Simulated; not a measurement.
# Ge2Rh2, r2SCAN: a self-consistent calculation at fixed positions

Program: an electronic-structure code (development build), plane waves with its own PAW datasets. The cell is a known structure type with other elements put in, at an estimated volume. It was generated, and needn't be a real material.

## Input

Lengths are in Å, energies in eV and positions fractional. Keys for the starting density, mixing and convergence are left out.

```yaml
crystal:
  lattice:
    - [3.67196995, 0.0, 0.0]
    - [1.83598497, -4.92666849, 0.0]
    - [0.0, 0.0, -3.78452633]
  atoms:
    - { symbol: Ge, position: [0.3986, 0.2028, 0.75] }
    - { symbol: Ge, position: [0.6014, 0.7972, 0.25] }
    - { symbol: Rh, position: [0.1443, 0.7114, 0.75] }
    - { symbol: Rh, position: [0.8557, 0.2886, 0.25] }
kpoints:
  mp_grid: { grid: [5, 4, 5], shift: [0.5, 0.0, 0.0] }
magnetization:
  spin_polarized: false
scf:
  occupations: { method: fermi_dirac }
  lower_state_search: "off"
hamiltonian:
  pseudopotentials: { kind: paw }
  xc: r2scan
basis:
  ecutwfc: 500
```

## Result

- Free energy: -21436.6039 eV per cell, -5359.1510 eV per atom (its zero depends on the PAW datasets)
- Energy extrapolated to zero smearing: -21436.5613 eV per cell
- Valence electrons: 62
- k-points at the start of the run: 33
- Spin: not polarised

Electrons near each atom are the smooth valence density's integral over a sphere (radii in Å: Ge 1.40, Rh 1.40). The spheres may overlap, only waves up to 11 Å⁻¹ are summed, and the values aren't ionic charges.

| Atom | Electrons |
|---|---|
| Ge 1 | 12.98 |
| Ge 2 | 12.98 |
| Rh 3 | 16.20 |
| Rh 4 | 16.20 |

Long-wave Fourier components of the smooth valence density, as its integral over the cell times exp(-iG·r), in electrons:

| h k l | d, Å | Re | Im |
|---|---|---|---|
| 0 1 0 | 4.927 | 0.09 | 0.00 |
| 1 1 0 | 3.441 | -1.95 | 0.00 |
| 1 0 0 | 3.441 | -1.95 | 0.00 |
| 0 1 1 | 3.001 | -2.43 | 0.00 |
| 0 1 -1 | 3.001 | 2.43 | 0.00 |
| 1 0 1 | 2.546 | 24.8 | 0.00 |
| 1 0 -1 | 2.546 | -24.8 | 0.00 |
| 1 1 1 | 2.546 | -24.8 | 0.00 |
| 1 1 -1 | 2.546 | 24.8 | 0.00 |
| 0 2 0 | 2.463 | -29.8 | 0.00 |
| 1 2 0 | 2.448 | -10.3 | 0.00 |
| 1 -1 0 | 2.448 | -10.3 | 0.00 |
| 0 2 1 | 2.064 | 14.8 | 0.00 |
| 0 2 -1 | 2.064 | -14.8 | 0.00 |

This state isn't known to be the ground state.
